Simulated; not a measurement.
# Os2B4, a composed functional: a self-consistent calculation at fixed positions

Program: an electronic-structure code (development build), plane waves with its own PAW datasets. The cell matches entry 1510804 of the Crystallography Open Database, at 0.992 times its volume per atom.

## Input

Lengths are in Å, energies in eV and positions fractional. Keys for the starting density, mixing and convergence are left out.

```yaml
crystal:
  lattice:
    - [4.671229, 0.0, 0.0]
    - [0.0, 2.864169, 0.0]
    - [0.0, 0.0, 4.064886]
  atoms:
    - { symbol: Os, position: [0.0, 0.0, 0.1535] }
    - { symbol: Os, position: [0.5, 0.5, 0.8465] }
    - { symbol: B, position: [0.808, 0.0, 0.632] }
    - { symbol: B, position: [0.192, 0.0, 0.632] }
    - { symbol: B, position: [0.308, 0.5, 0.368] }
    - { symbol: B, position: [0.692, 0.5, 0.368] }
kpoints:
  mp_grid: { grid: [3, 4, 3], shift: [0, 0, 0] }
magnetization:
  spin_polarized: false
scf:
  occupations: { method: fermi_dirac }
hamiltonian:
  pseudopotentials: { kind: paw }
  xc:
    exchange: pbe
    correlation: pbe
    exx: [{ coeff: 0.245, omega: 0.577 }, { coeff: 0.031 }]
basis:
  ecutwfc: 420
```

## Result

The hybrid ran on the mesh above. Its free energy and density were then corrected to a 4×6×5 mesh, by adding the change that a PBE run showed between the two meshes.

- Free energy: -23396.6460 eV per cell, -3899.4410 eV per atom (its zero depends on the PAW datasets)
- Valence electrons: 44
- k-points at the start of the run: 12
- Spin: not polarised

Electrons near each atom are the smooth valence density's integral over a sphere (radii in Å: Os 1.40, B 1.15). The spheres may overlap, only waves up to 11 Å⁻¹ are summed, and the values aren't ionic charges.

| Atom | Electrons |
|---|---|
| Os 1 | 15.45 |
| Os 2 | 15.45 |
| B 3 | 3.45 |
| B 4 | 3.45 |
| B 5 | 3.45 |
| B 6 | 3.45 |

Long-wave Fourier components of the smooth valence density, as its integral over the cell times exp(-iG·r), in electrons:

| h k l | d, Å | Re | Im |
|---|---|---|---|
| 0 0 1 | 4.065 | 7.85 | 0.00 |
| 1 0 1 | 3.066 | 0.00 | -13.8 |
| 1 0 -1 | 3.066 | 0.00 | 13.8 |
| 1 1 0 | 2.442 | 15.5 | 0.00 |
| 1 -1 0 | 2.442 | 15.5 | 0.00 |
| 0 1 1 | 2.341 | 0.00 | -8.50 |
| 0 1 -1 | 2.341 | 0.00 | 8.50 |
| 2 0 0 | 2.336 | 10.7 | 0.00 |
| 1 1 1 | 2.093 | 5.59 | 0.00 |
| 1 1 -1 | 2.093 | 5.59 | 0.00 |
| 1 -1 1 | 2.093 | 5.59 | 0.00 |
| 1 -1 -1 | 2.093 | 5.59 | 0.00 |
| 0 0 2 | 2.032 | -4.11 | 0.00 |
| 2 0 1 | 2.025 | 6.93 | 0.00 |

This state isn't known to be the ground state.
